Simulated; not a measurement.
# O6Ba2MoCoLi2B2C8N8, r2SCAN: a self-consistent calculation at fixed positions

Program: an electronic-structure code (development build), plane waves with its own PAW datasets. The cell is a stack of two films. It was generated, and needn't be a real material.

## Input

Lengths are in Å, energies in eV and positions fractional. Keys for the starting density, mixing and convergence are left out.

```yaml
crystal:
  lattice:
    - [5.700926, 0.005321, 0.00612]
    - [0.005321, 5.738022, -0.007638]
    - [0.016902, -0.021094, 15.805979]
  atoms:
    - { symbol: O, position: [0.14489, 0.109304, 0.211401] }
    - { symbol: O, position: [0.14166, 0.638481, 0.205596] }
    - { symbol: O, position: [0.606989, 0.642452, 0.216372] }
    - { symbol: O, position: [0.612774, 0.120713, 0.211066] }
    - { symbol: O, position: [0.388104, 0.88143, 0.084503] }
    - { symbol: O, position: [0.88731, 0.366319, 0.065889] }
    - { symbol: Ba, position: [0.865575, 0.879254, 0.075807] }
    - { symbol: Ba, position: [0.364553, 0.369175, 0.078774] }
    - { symbol: Mo, position: [0.373744, 0.856055, 0.208122] }
    - { symbol: Co, position: [0.874391, 0.379595, 0.205176] }
    - { symbol: Li, position: [0.555836, 0.992145, 0.34358] }
    - { symbol: Li, position: [0.570396, 0.976564, 0.683323] }
    - { symbol: B, position: [0.045045, 0.473756, 0.508239] }
    - { symbol: B, position: [0.071884, 0.481208, 0.843267] }
    - { symbol: C, position: [0.238678, 0.647932, 0.455308] }
    - { symbol: C, position: [0.232708, 0.658488, 0.792586] }
    - { symbol: C, position: [0.208575, 0.303564, 0.568351] }
    - { symbol: C, position: [0.220848, 0.314423, 0.912433] }
    - { symbol: C, position: [0.893907, 0.641925, 0.565034] }
    - { symbol: C, position: [0.892612, 0.670611, 0.906492] }
    - { symbol: C, position: [0.884702, 0.328695, 0.458] }
    - { symbol: C, position: [0.888282, 0.333423, 0.797657] }
    - { symbol: "N", position: [0.359782, 0.764017, 0.414604] }
    - { symbol: "N", position: [0.33961, 0.783924, 0.755806] }
    - { symbol: "N", position: [0.357374, 0.184852, 0.608901] }
    - { symbol: "N", position: [0.361417, 0.203832, 0.954127] }
    - { symbol: "N", position: [0.74813, 0.767451, 0.608632] }
    - { symbol: "N", position: [0.75719, 0.77981, 0.947935] }
    - { symbol: "N", position: [0.774141, 0.187886, 0.417212] }
    - { symbol: "N", position: [0.780175, 0.189901, 0.755334] }
kpoints:
  mp_grid: { grid: [3, 3, 2], shift: [0.0, 0.5, 0.0] }
magnetization:
  spin_polarized: false
scf:
  occupations: { method: gaussian, width: 0.0226 }
  lower_state_search: "off"
hamiltonian:
  pseudopotentials: { kind: paw }
  xc: r2scan
basis:
  ecutwfc: 500
```

## Result

- Free energy: -31251.1445 eV per cell, -1041.7048 eV per atom (its zero depends on the PAW datasets)
- Energy extrapolated to zero smearing: -31251.1409 eV per cell
- Valence electrons: 171
- k-points at the start of the run: 10
- Spin: not polarised

Electrons near each atom are the smooth valence density's integral over a sphere (radii in Å: O 0.95, Ba 1.40, Mo 1.40, Co 1.39, Li 1.40, B 1.15, C 1.06, N 1.02). The spheres may overlap, only waves up to 11 Å⁻¹ are summed, and the values aren't ionic charges.

| Atom | Electrons |
|---|---|
| O 1 | 5.63 |
| O 2 | 5.72 |
| O 3 | 5.72 |
| O 4 | 5.63 |
| O 5 | 5.64 |
| O 6 | 5.52 |
| Ba 7 | 7.49 |
| Ba 8 | 7.51 |
| Mo 9 | 13.60 |
| Co 10 | 16.14 |
| Li 11 | 2.91 |
| Li 12 | 3.24 |
| B 13 | 3.90 |
| B 14 | 3.61 |
| C 15 | 4.65 |
| C 16 | 4.95 |
| C 17 | 4.29 |
| C 18 | 4.47 |
| C 19 | 4.26 |
| C 20 | 4.50 |
| C 21 | 4.66 |
| C 22 | 4.53 |
| N 23 | 5.30 |
| N 24 | 5.42 |
| N 25 | 5.02 |
| N 26 | 5.26 |
| N 27 | 4.97 |
| N 28 | 5.34 |
| N 29 | 5.15 |
| N 30 | 5.10 |

Long-wave Fourier components of the smooth valence density, as its integral over the cell times exp(-iG·r), in electrons:

| h k l | d, Å | Re | Im |
|---|---|---|---|
| 0 0 1 | 15.806 | 25.1 | -37.1 |
| 0 0 2 | 7.903 | -17.2 | -32.6 |
| 0 1 0 | 5.738 | -5.77 | -1.43 |
| 1 0 0 | 5.701 | 3.93 | 0.50 |
| 0 1 -1 | 5.398 | 0.13 | 0.05 |
| 0 1 1 | 5.389 | -1.05 | -2.34 |
| 1 0 1 | 5.366 | 3.30 | 3.09 |
| 1 0 -1 | 5.359 | -0.52 | -3.18 |
| 0 0 3 | 5.269 | -34.0 | 10.4 |
| 0 1 -2 | 4.649 | -3.04 | 1.05 |
| 0 1 2 | 4.637 | -5.21 | -5.05 |
| 1 0 2 | 4.628 | 5.91 | 0.82 |
| 1 0 -2 | 4.619 | 3.35 | -4.31 |
| 1 1 0 | 4.048 | -15.3 | -20.6 |

This state isn't known to be the ground state.
